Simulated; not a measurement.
# Ag2La2Tl4, PBE: a self-consistent calculation at fixed positions

Program: an electronic-structure code (development build), plane waves with its own PAW datasets. The cell is a known structure type with other elements put in, then strained and with its atoms displaced. It was generated, and needn't be a real material.

## Input

Lengths are in Å, energies in eV and positions fractional. Keys for the starting density, mixing and convergence are left out.

```yaml
crystal:
  lattice:
    - [4.561096, -0.003834, 4.1e-05]
    - [-0.003834, 4.538964, 0.003613]
    - [0.000101, 0.008941, 11.079874]
  atoms:
    - { symbol: Ag, position: [0.721113, 0.243547, 0.995291] }
    - { symbol: Ag, position: [0.257848, 0.758269, 0.996316] }
    - { symbol: La, position: [0.263385, 0.244669, 0.765731] }
    - { symbol: La, position: [0.722479, 0.75587, 0.239861] }
    - { symbol: Tl, position: [0.25416, 0.254126, 0.325638] }
    - { symbol: Tl, position: [0.746447, 0.741309, 0.678063] }
    - { symbol: Tl, position: [0.775135, 0.225323, 0.494846] }
    - { symbol: Tl, position: [0.251045, 0.730858, 0.492856] }
kpoints:
  mp_grid: { grid: [4, 4, 2], shift: [0.5, 0.0, 0.5] }
magnetization:
  spin_polarized: false
scf:
  occupations: { method: fermi_dirac }
  lower_state_search: "off"
hamiltonian:
  pseudopotentials: { kind: paw }
  xc: pbe
basis:
  ecutwfc: 420
```

## Result

- Free energy: -73458.0246 eV per cell, -9182.2531 eV per atom (its zero depends on the PAW datasets)
- Energy extrapolated to zero smearing: -73457.9609 eV per cell
- Valence electrons: 112
- k-points at the start of the run: 16
- Spin: not polarised

Electrons near each atom are the smooth valence density's integral over a sphere (radii in Å: Ag 1.40, La 1.40, Tl 1.40). The spheres may overlap, only waves up to 11 Å⁻¹ are summed, and the values aren't ionic charges.

| Atom | Electrons |
|---|---|
| Ag 1 | 17.92 |
| Ag 2 | 17.92 |
| La 3 | 8.14 |
| La 4 | 8.15 |
| Tl 5 | 11.47 |
| Tl 6 | 11.41 |
| Tl 7 | 11.41 |
| Tl 8 | 11.42 |

Long-wave Fourier components of the smooth valence density, as its integral over the cell times exp(-iG·r), in electrons:

| h k l | d, Å | Re | Im |
|---|---|---|---|
| 0 0 1 | 11.080 | 2.78 | 0.12 |
| 0 0 2 | 5.540 | 26.4 | 4.24 |
| 1 0 0 | 4.561 | -4.40 | -0.43 |
| 0 1 0 | 4.539 | 1.48 | 0.03 |
| 1 0 1 | 4.218 | -9.33 | 0.28 |
| 1 0 -1 | 4.218 | -0.30 | -0.62 |
| 0 1 1 | 4.202 | -2.56 | -0.32 |
| 0 1 -1 | 4.198 | 5.47 | 0.15 |
| 0 0 3 | 3.693 | 26.2 | -0.08 |
| 1 0 2 | 3.521 | 13.9 | -0.73 |
| 1 0 -2 | 3.521 | -14.9 | -0.47 |
| 0 1 2 | 3.514 | 16.0 | -0.05 |
| 0 1 -2 | 3.508 | -12.7 | -0.57 |
| 1 -1 0 | 3.220 | -17.3 | 1.51 |

This state isn't known to be the ground state.
